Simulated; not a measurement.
# K2RuCl6, r2SCAN: a self-consistent calculation at fixed positions

Program: an electronic-structure code (development build), plane waves with its own PAW datasets. The cell is a known structure type with other elements put in, then strained and with its atoms displaced. It was generated, and needn't be a real material.

## Input

Lengths are in Å, energies in eV and positions fractional. Keys for the starting density, mixing and convergence are left out.

```yaml
crystal:
  lattice:
    - [-0.048338, 4.958804, 4.827197]
    - [4.820053, 0.052966, 4.725893]
    - [5.042796, 5.080244, -0.169777]
  atoms:
    - { symbol: K, position: [0.240724, 0.215763, 0.32084] }
    - { symbol: K, position: [0.805673, 0.669065, 0.735558] }
    - { symbol: Ru, position: [0.004416, 0.983194, 0.01435] }
    - { symbol: Cl, position: [0.818312, 0.197059, 0.253607] }
    - { symbol: Cl, position: [0.26655, 0.771253, 0.224419] }
    - { symbol: Cl, position: [0.279702, 0.783393, 0.766656] }
    - { symbol: Cl, position: [0.786919, 0.276372, 0.729312] }
    - { symbol: Cl, position: [0.223566, 0.249952, 0.691861] }
    - { symbol: Cl, position: [0.77915, 0.74211, 0.239738] }
kpoints:
  mp_grid: { grid: [3, 3, 3], shift: [0.5, 0.0, 0.0] }
magnetization:
  spin_polarized: false
scf:
  occupations: { method: fermi_dirac, width: 0.0764 }
  lower_state_search: "off"
hamiltonian:
  pseudopotentials: { kind: paw }
  xc: r2scan
basis:
  ecutwfc: 500
```

## Result

- Free energy: -15487.7079 eV per cell, -1720.8564 eV per atom (its zero depends on the PAW datasets)
- Energy extrapolated to zero smearing: -15487.5902 eV per cell
- Valence electrons: 76
- k-points at the start of the run: 14
- Spin: not polarised

Electrons near each atom are the smooth valence density's integral over a sphere (radii in Å: K 1.40, Ru 1.40, Cl 1.28). The spheres may overlap, only waves up to 11 Å⁻¹ are summed, and the values aren't ionic charges.

| Atom | Electrons |
|---|---|
| K 1 | 7.85 |
| K 2 | 7.85 |
| Ru 3 | 15.14 |
| Cl 4 | 6.25 |
| Cl 5 | 6.21 |
| Cl 6 | 6.27 |
| Cl 7 | 6.22 |
| Cl 8 | 6.27 |
| Cl 9 | 6.24 |

Long-wave Fourier components of the smooth valence density, as the integral over the cell of the density times exp(-iG·r), in electrons:

| h k l | d, Å | Re | Im |
|---|---|---|---|
| 0 0 1 | 5.897 | 8.65 | -0.79 |
| 1 0 0 | 5.710 | 20.5 | -1.43 |
| 1 1 1 | 5.630 | 23.0 | -0.16 |
| 0 1 0 | 5.552 | 13.9 | 0.75 |
| 1 0 1 | 4.990 | 9.02 | 1.29 |
| 0 1 1 | 4.948 | 11.6 | 0.42 |
| 1 1 0 | 4.856 | 9.30 | -8.08 |
| 1 1 2 | 3.576 | 11.5 | 4.11 |
| 1 0 -1 | 3.565 | 12.6 | 2.41 |
| 0 1 -1 | 3.502 | 11.9 | 13.1 |
| 2 1 1 | 3.459 | 13.6 | -5.27 |
| 1 -1 0 | 3.454 | 12.3 | -3.92 |
| 1 2 1 | 3.374 | 13.0 | 2.35 |
| 0 1 2 | 3.060 | 12.2 | -1.24 |

This state isn't known to be the ground state.
